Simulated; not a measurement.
# Mg2Fe4, PBE: a self-consistent calculation at fixed positions

Program: an electronic-structure code (development build), plane waves with its own PAW datasets. The cell is disordered. It was generated, and needn't be a real material.

## Input

Lengths are in Å, energies in eV and positions fractional. Keys for the starting density, mixing and convergence are left out.

```yaml
crystal:
  lattice:
    - [5.000778, 0.030944, 0.064239]
    - [0.061223, 4.307773, 0.246997]
    - [-0.499132, 0.397973, 3.916383]
  atoms:
    - { symbol: Mg, position: [0.410177, 0.377833, 0.56384] }
    - { symbol: Mg, position: [0.562555, 0.887119, 0.411982] }
    - { symbol: Fe, position: [0.143901, 0.393645, 0.019316] }
    - { symbol: Fe, position: [0.688708, 0.361468, 0.097657] }
    - { symbol: Fe, position: [0.087242, 0.984097, 0.489875] }
    - { symbol: Fe, position: [0.861185, 0.863737, 0.975187] }
kpoints:
  mp_grid: { grid: [4, 4, 5], shift: [0.0, 0.0, 0.5] }
magnetization:
  spin_polarized: false
scf:
  occupations: { method: fermi_dirac }
  lower_state_search: "off"
hamiltonian:
  pseudopotentials: { kind: paw }
  xc: pbe
basis:
  ecutwfc: 420
```

## Result

- Free energy: -21762.5593 eV per cell, -3627.0932 eV per atom (its zero depends on the PAW datasets)
- Energy extrapolated to zero smearing: -21762.3424 eV per cell
- Valence electrons: 84
- k-points at the start of the run: 42
- Spin: not polarised

Electrons near each atom are the smooth valence density's integral over a sphere (radii in Å: Mg 1.40, Fe 1.40). The spheres may overlap, only waves up to 11 Å⁻¹ are summed, and the values aren't ionic charges.

| Atom | Electrons |
|---|---|
| Mg 1 | 9.72 |
| Mg 2 | 9.55 |
| Fe 3 | 15.74 |
| Fe 4 | 15.93 |
| Fe 5 | 15.78 |
| Fe 6 | 15.96 |

Long-wave Fourier components of the smooth valence density, as its integral over the cell times exp(-iG·r), in electrons:

| h k l | d, Å | Re | Im |
|---|---|---|---|
| 1 0 0 | 4.966 | 9.18 | 4.09 |
| 0 1 0 | 4.260 | 3.27 | -7.51 |
| 0 0 1 | 3.893 | 9.29 | -8.96 |
| 1 1 0 | 3.298 | 3.39 | 10.6 |
| 1 0 -1 | 3.255 | 6.09 | 12.8 |
| 1 -1 0 | 3.172 | 19.6 | -0.61 |
| 0 1 1 | 3.131 | -22.1 | -5.32 |
| 1 0 1 | 2.903 | 17.9 | 18.4 |
| 1 -1 -1 | 2.730 | -4.63 | -2.52 |
| 0 1 -1 | 2.671 | -14.9 | -6.43 |
| 1 1 1 | 2.574 | -15.9 | 8.79 |
| 2 0 0 | 2.483 | 0.57 | -14.5 |
| 1 1 -1 | 2.463 | -1.82 | 11.1 |
| 1 -1 1 | 2.256 | -5.60 | 12.0 |

This state isn't known to be the ground state.
